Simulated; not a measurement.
# Mn8As8Li8Ge, r2SCAN: a self-consistent calculation at fixed positions

Program: an electronic-structure code (development build), plane waves with its own PAW datasets. The cell is a crystal's, with a point defect. It was generated, and needn't be a real material.

## Input

Lengths are in Å, energies in eV and positions fractional. Keys for the starting density, mixing and convergence are left out.

```yaml
crystal:
  lattice:
    - [8.459211, -0.035126, -0.155887]
    - [-0.035126, 8.52728, -0.06652]
    - [-0.112975, -0.048209, 6.138717]
  atoms:
    - { symbol: Mn, position: [0.979067, 0.987936, 0.996901] }
    - { symbol: Mn, position: [0.990518, 0.497502, 0.009815] }
    - { symbol: Mn, position: [0.487829, 0.999442, 0.989234] }
    - { symbol: Mn, position: [0.484325, 0.478875, 0.021449] }
    - { symbol: Mn, position: [0.235154, 0.241663, 0.967818] }
    - { symbol: Mn, position: [0.245965, 0.735208, 0.027831] }
    - { symbol: Mn, position: [0.771976, 0.250401, 0.986565] }
    - { symbol: Mn, position: [0.748837, 0.74328, 0.984203] }
    - { symbol: As, position: [0.014935, 0.262683, 0.77242] }
    - { symbol: As, position: [0.995435, 0.712318, 0.779031] }
    - { symbol: As, position: [0.489426, 0.241183, 0.73783] }
    - { symbol: As, position: [0.49147, 0.753771, 0.757193] }
    - { symbol: As, position: [0.252006, 0.991948, 0.221548] }
    - { symbol: As, position: [0.253414, 0.503197, 0.237585] }
    - { symbol: As, position: [0.738097, 0.97614, 0.250988] }
    - { symbol: As, position: [0.753322, 0.509658, 0.241452] }
    - { symbol: Li, position: [0.000912, 0.03638, 0.483965] }
    - { symbol: Li, position: [0.011587, 0.532208, 0.481522] }
    - { symbol: Li, position: [0.493404, 0.99891, 0.514863] }
    - { symbol: Li, position: [0.482717, 0.526761, 0.494186] }
    - { symbol: Li, position: [0.247748, 0.262707, 0.471437] }
    - { symbol: Li, position: [0.257052, 0.744857, 0.509041] }
    - { symbol: Li, position: [0.725116, 0.233402, 0.499829] }
    - { symbol: Li, position: [0.74756, 0.742934, 0.502494] }
    - { symbol: Ge, position: [0.223198, 0.457671, 0.787293] }
kpoints:
  mp_grid: { grid: [2, 2, 3], shift: [0.0, 0.0, 0.5] }
magnetization:
  spin_polarized: false
scf:
  occupations: { method: gaussian, width: 0.0289 }
  lower_state_search: "off"
hamiltonian:
  pseudopotentials: { kind: paw }
  xc: r2scan
basis:
  ecutwfc: 500
```

## Result

- Free energy: -76086.9728 eV per cell, -3043.4789 eV per atom (its zero depends on the PAW datasets)
- Energy extrapolated to zero smearing: -76086.9643 eV per cell
- Valence electrons: 278
- k-points at the start of the run: 8
- Spin: not polarised

Electrons near each atom are the smooth valence density's integral over a sphere (radii in Å: Mn 1.40, As 1.40, Li 1.40, Ge 1.40). The spheres may overlap, only waves up to 11 Å⁻¹ are summed, and the values aren't ionic charges.

| Atom | Electrons |
|---|---|
| Mn 1 | 14.14 |
| Mn 2 | 14.69 |
| Mn 3 | 14.27 |
| Mn 4 | 14.33 |
| Mn 5 | 14.84 |
| Mn 6 | 14.43 |
| Mn 7 | 14.12 |
| Mn 8 | 14.33 |
| As 9 | 14.51 |
| As 10 | 14.29 |
| As 11 | 14.16 |
| As 12 | 14.18 |
| As 13 | 14.20 |
| As 14 | 14.34 |
| As 15 | 14.14 |
| As 16 | 14.17 |
| Li 17 | 2.59 |
| Li 18 | 2.93 |
| Li 19 | 2.79 |
| Li 20 | 2.79 |
| Li 21 | 2.84 |
| Li 22 | 2.76 |
| Li 23 | 2.61 |
| Li 24 | 2.76 |
| Ge 25 | 13.42 |

Long-wave Fourier components of the smooth valence density, as the integral over the cell of the density times exp(-iG·r), in electrons:

| h k l | d, Å | Re | Im |
|---|---|---|---|
| 0 1 0 | 8.526 | -17.5 | -0.42 |
| 1 0 0 | 8.455 | 3.90 | -16.2 |
| 0 0 1 | 6.135 | 98.8 | 12.8 |
| 1 -1 0 | 6.030 | -1.55 | 15.3 |
| 1 1 0 | 5.978 | -16.1 | 12.0 |
| 1 0 -1 | 5.055 | -2.84 | -7.19 |
| 0 1 -1 | 5.018 | -14.5 | 9.76 |
| 0 1 1 | 4.943 | 7.12 | -9.43 |
| 1 0 1 | 4.881 | 20.2 | -1.73 |
| 1 1 -1 | 4.363 | 6.28 | 14.2 |
| 1 -1 -1 | 4.333 | 11.1 | 2.27 |
| 1 -1 1 | 4.268 | -11.4 | 2.10 |
| 0 2 0 | 4.263 | 10.0 | 2.28 |
| 2 0 0 | 4.227 | -11.2 | 6.11 |

This state isn't known to be the ground state. Spin polarisation was switched off, and a magnetic state may lie much lower.
